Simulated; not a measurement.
# Au8Y6, PBEsol: a self-consistent calculation at fixed positions

Program: an electronic-structure code (development build), plane waves with its own PAW datasets. The cell is disordered. It was generated, and needn't be a real material.

## Input

Lengths are in Å, energies in eV and positions fractional. Keys for the starting density, mixing and convergence are left out.

```yaml
crystal:
  lattice:
    - [7.154068, -0.869935, 1.001584]
    - [0.122916, 6.92361, 0.427512]
    - [-1.103415, -0.180329, 6.333581]
  atoms:
    - { symbol: Au, position: [0.967009, 0.167276, 0.601304] }
    - { symbol: Au, position: [0.066886, 0.082779, 0.187229] }
    - { symbol: Au, position: [0.527377, 0.370433, 0.897776] }
    - { symbol: Au, position: [0.41878, 0.101053, 0.160793] }
    - { symbol: Au, position: [0.245584, 0.411092, 0.657072] }
    - { symbol: Au, position: [0.765185, 0.509114, 0.626111] }
    - { symbol: Au, position: [0.245737, 0.80824, 0.349491] }
    - { symbol: Au, position: [0.79643, 0.161664, 0.945063] }
    - { symbol: "Y", position: [0.630571, 0.772357, 0.913666] }
    - { symbol: "Y", position: [0.996686, 0.473237, 0.274954] }
    - { symbol: "Y", position: [0.18509, 0.737777, 0.904258] }
    - { symbol: "Y", position: [0.475346, 0.49418, 0.306799] }
    - { symbol: "Y", position: [0.75773, 0.865796, 0.381048] }
    - { symbol: "Y", position: [0.450825, 0.077288, 0.608882] }
kpoints:
  mp_grid: { grid: [3, 3, 3], shift: [0.0, 0.5, 0.0] }
magnetization:
  spin_polarized: false
scf:
  occupations: { method: cold, width: 0.0104 }
  lower_state_search: "off"
hamiltonian:
  pseudopotentials: { kind: paw }
  xc: pbesol
basis:
  ecutwfc: 420
```

## Result

- Free energy: -126829.9985 eV per cell, -9059.2856 eV per atom (its zero depends on the PAW datasets)
- Energy extrapolated to zero smearing: -126829.9986 eV per cell
- Valence electrons: 218
- k-points at the start of the run: 14
- Spin: not polarised

Electrons near each atom are the smooth valence density's integral over a sphere (radii in Å: Au 1.40, Y 1.40). The spheres may overlap, only waves up to 11 Å⁻¹ are summed, and the values aren't ionic charges.

| Atom | Electrons |
|---|---|
| Au 1 | 17.99 |
| Au 2 | 18.09 |
| Au 3 | 18.24 |
| Au 4 | 18.09 |
| Au 5 | 18.05 |
| Au 6 | 17.99 |
| Au 7 | 18.07 |
| Au 8 | 18.05 |
| Y 9 | 9.01 |
| Y 10 | 8.93 |
| Y 11 | 8.85 |
| Y 12 | 9.01 |
| Y 13 | 8.96 |
| Y 14 | 9.00 |

Long-wave Fourier components of the smooth valence density, as its integral over the cell times exp(-iG·r), in electrons:

| h k l | d, Å | Re | Im |
|---|---|---|---|
| 1 0 0 | 7.242 | -2.90 | -6.28 |
| 0 1 0 | 6.905 | 5.52 | -33.8 |
| 0 0 1 | 6.426 | -2.84 | 0.36 |
| 1 -1 0 | 5.246 | 3.35 | -2.09 |
| 1 0 -1 | 4.873 | 5.90 | 15.1 |
| 1 1 0 | 4.781 | 22.5 | -10.5 |
| 0 1 1 | 4.769 | 33.6 | -43.8 |
| 1 0 1 | 4.743 | -43.1 | 3.77 |
| 0 1 -1 | 4.642 | -3.60 | 21.1 |
| 1 -1 -1 | 4.146 | 9.93 | -12.0 |
| 1 -1 1 | 3.986 | -15.4 | -2.77 |
| 1 1 1 | 3.837 | 5.54 | 17.9 |
| 1 1 -1 | 3.834 | 25.4 | 13.7 |
| 2 0 0 | 3.621 | -3.90 | 6.57 |

This state isn't known to be the ground state.
